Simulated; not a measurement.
# Na2Ni2O5As, r2SCAN: a self-consistent calculation at fixed positions

Program: an electronic-structure code (development build), plane waves with its own PAW datasets. The cell is a crystal's, with a point defect. It was generated, and needn't be a real material.

## Input

Lengths are in Å, energies in eV and positions fractional. Keys for the starting density, mixing and convergence are left out.

```yaml
crystal:
  lattice:
    - [2.644095, 1.4806, 4.10472]
    - [-2.720042, 1.523745, 4.136601]
    - [-0.000609, -3.156306, 4.175464]
  atoms:
    - { symbol: Na, position: [0.231046, 0.263066, 0.270135] }
    - { symbol: Na, position: [0.755561, 0.748822, 0.731361] }
    - { symbol: Ni, position: [0.000312, 0.99796, 0.004745] }
    - { symbol: Ni, position: [0.498661, 0.522605, 0.489372] }
    - { symbol: O, position: [0.675401, 0.812985, 0.259629] }
    - { symbol: O, position: [0.24878, 0.710531, 0.802443] }
    - { symbol: O, position: [0.810057, 0.224465, 0.689499] }
    - { symbol: As, position: [0.322429, 0.21109, 0.735475] }
    - { symbol: O, position: [0.762456, 0.278055, 0.212927] }
    - { symbol: O, position: [0.217566, 0.730211, 0.292861] }
kpoints:
  mp_grid: { grid: [4, 4, 4], shift: [0.0, 0.0, 0.5] }
magnetization:
  spin_polarized: false
scf:
  occupations: { method: methfessel_paxton, width: 0.0162 }
  lower_state_search: "off"
hamiltonian:
  pseudopotentials: { kind: paw }
  xc: r2scan
basis:
  ecutwfc: 500
```

## Result

- Free energy: -22365.3871 eV per cell, -2236.5387 eV per atom (its zero depends on the PAW datasets)
- Energy extrapolated to zero smearing: -22365.3871 eV per cell
- Valence electrons: 99
- k-points at the start of the run: 32
- Spin: not polarised

Electrons near each atom are the smooth valence density's integral over a sphere (radii in Å: Na 1.40, Ni 1.38, O 0.95, As 1.40). The spheres may overlap, only waves up to 11 Å⁻¹ are summed, and the values aren't ionic charges.

| Atom | Electrons |
|---|---|
| Na 1 | 8.55 |
| Na 2 | 8.49 |
| Ni 3 | 19.15 |
| Ni 4 | 19.79 |
| O 5 | 5.66 |
| O 6 | 5.64 |
| O 7 | 5.60 |
| As 8 | 15.06 |
| O 9 | 5.62 |
| O 10 | 5.66 |

Long-wave Fourier components of the smooth valence density, as its integral over the cell times exp(-iG·r), in electrons:

| h k l | d, Å | Re | Im |
|---|---|---|---|
| 0 0 1 | 4.395 | -3.68 | 4.85 |
| 0 1 0 | 4.378 | 2.36 | -4.41 |
| 1 0 0 | 4.294 | -2.99 | -6.43 |
| 1 1 1 | 4.138 | -0.37 | -5.85 |
| 0 1 1 | 3.744 | 29.3 | 2.72 |
| 1 0 1 | 3.740 | 29.6 | -2.41 |
| 1 1 0 | 3.683 | 18.1 | 0.67 |
| 0 1 -1 | 2.706 | 24.2 | -2.64 |
| 1 -1 0 | 2.682 | 31.9 | 2.24 |
| 1 0 -1 | 2.668 | 25.0 | 1.87 |
| 1 1 2 | 2.612 | 35.4 | -1.62 |
| 1 2 1 | 2.585 | 24.0 | -0.64 |
| 2 1 1 | 2.549 | 26.0 | 1.67 |
| 1 -1 1 | 2.300 | 4.56 | 1.79 |

This state isn't known to be the ground state.
